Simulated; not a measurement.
# Se6Cl2Cu2Bi4, PBE: a self-consistent calculation at fixed positions

Program: an electronic-structure code (development build), plane waves with its own PAW datasets. The cell is a known structure type with other elements put in, then strained and with its atoms displaced. It was generated, and needn't be a real material.

## Input

Lengths are in Å, energies in eV and positions fractional. Keys for the starting density, mixing and convergence are left out.

```yaml
crystal:
  lattice:
    - [7.969565, 0.060474, 0.029616]
    - [0.031146, 4.031391, -0.041668]
    - [-2.684303, -0.130216, 10.803078]
  atoms:
    - { symbol: Se, position: [0.057967, 0.299593, 0.149761] }
    - { symbol: Se, position: [0.959247, 0.808202, 0.836168] }
    - { symbol: Se, position: [0.199235, 0.270921, 0.658021] }
    - { symbol: Se, position: [0.79715, 0.875996, 0.350828] }
    - { symbol: Cl, position: [0.592875, 0.287282, 0.89306] }
    - { symbol: Cl, position: [0.376756, 0.710169, 0.072719] }
    - { symbol: Cu, position: [0.057652, 0.22726, 0.427479] }
    - { symbol: Cu, position: [0.909712, 0.825145, 0.541675] }
    - { symbol: Se, position: [0.69014, 0.285467, 0.612051] }
    - { symbol: Se, position: [0.240847, 0.755025, 0.372955] }
    - { symbol: Bi, position: [0.502558, 0.217924, 0.366683] }
    - { symbol: Bi, position: [0.451237, 0.745592, 0.683332] }
    - { symbol: Bi, position: [0.1805, 0.238177, 0.922705] }
    - { symbol: Bi, position: [0.819382, 0.677465, 0.070518] }
kpoints:
  mp_grid: { grid: [3, 5, 2], shift: [0.5, 0.0, 0.5] }
magnetization:
  spin_polarized: false
scf:
  occupations: { method: fermi_dirac }
  lower_state_search: "off"
hamiltonian:
  pseudopotentials: { kind: paw }
  xc: pbe
basis:
  ecutwfc: 420
```

## Result

- Free energy: -97812.4883 eV per cell, -6986.6063 eV per atom (its zero depends on the PAW datasets)
- Energy extrapolated to zero smearing: -97812.4676 eV per cell
- Valence electrons: 208
- k-points at the start of the run: 15
- Spin: not polarised

Electrons near each atom are the smooth valence density's integral over a sphere (radii in Å: Se 1.40, Cl 1.28, Cu 1.40, Bi 1.40). The spheres may overlap, only waves up to 11 Å⁻¹ are summed, and the values aren't ionic charges.

| Atom | Electrons |
|---|---|
| Se 1 | 15.08 |
| Se 2 | 15.04 |
| Se 3 | 15.02 |
| Se 4 | 15.22 |
| Cl 5 | 6.19 |
| Cl 6 | 6.21 |
| Cu 7 | 18.40 |
| Cu 8 | 18.52 |
| Se 9 | 14.91 |
| Se 10 | 14.94 |
| Bi 11 | 12.69 |
| Bi 12 | 12.63 |
| Bi 13 | 12.75 |
| Bi 14 | 12.73 |

Long-wave Fourier components of the smooth valence density, as its integral over the cell times exp(-iG·r), in electrons:

| h k l | d, Å | Re | Im |
|---|---|---|---|
| 0 0 1 | 10.811 | -36.4 | 0.95 |
| 1 0 0 | 7.741 | 40.6 | -3.88 |
| 1 0 -1 | 7.148 | -1.35 | 3.56 |
| 1 0 1 | 5.688 | -0.39 | -13.5 |
| 0 0 2 | 5.406 | 16.7 | 9.44 |
| 1 0 -2 | 5.027 | 7.87 | 2.86 |
| 0 1 0 | 4.030 | 11.1 | -5.98 |
| 1 0 2 | 4.008 | 27.9 | 14.7 |
| 2 0 -1 | 3.954 | -0.63 | -2.01 |
| 2 0 0 | 3.871 | 4.11 | -2.99 |
| 0 1 -1 | 3.802 | -18.9 | 6.39 |
| 0 1 1 | 3.751 | -16.5 | 1.40 |
| 1 0 -3 | 3.611 | -28.6 | -5.70 |
| 0 0 3 | 3.604 | 19.2 | -15.7 |

This state isn't known to be the ground state.
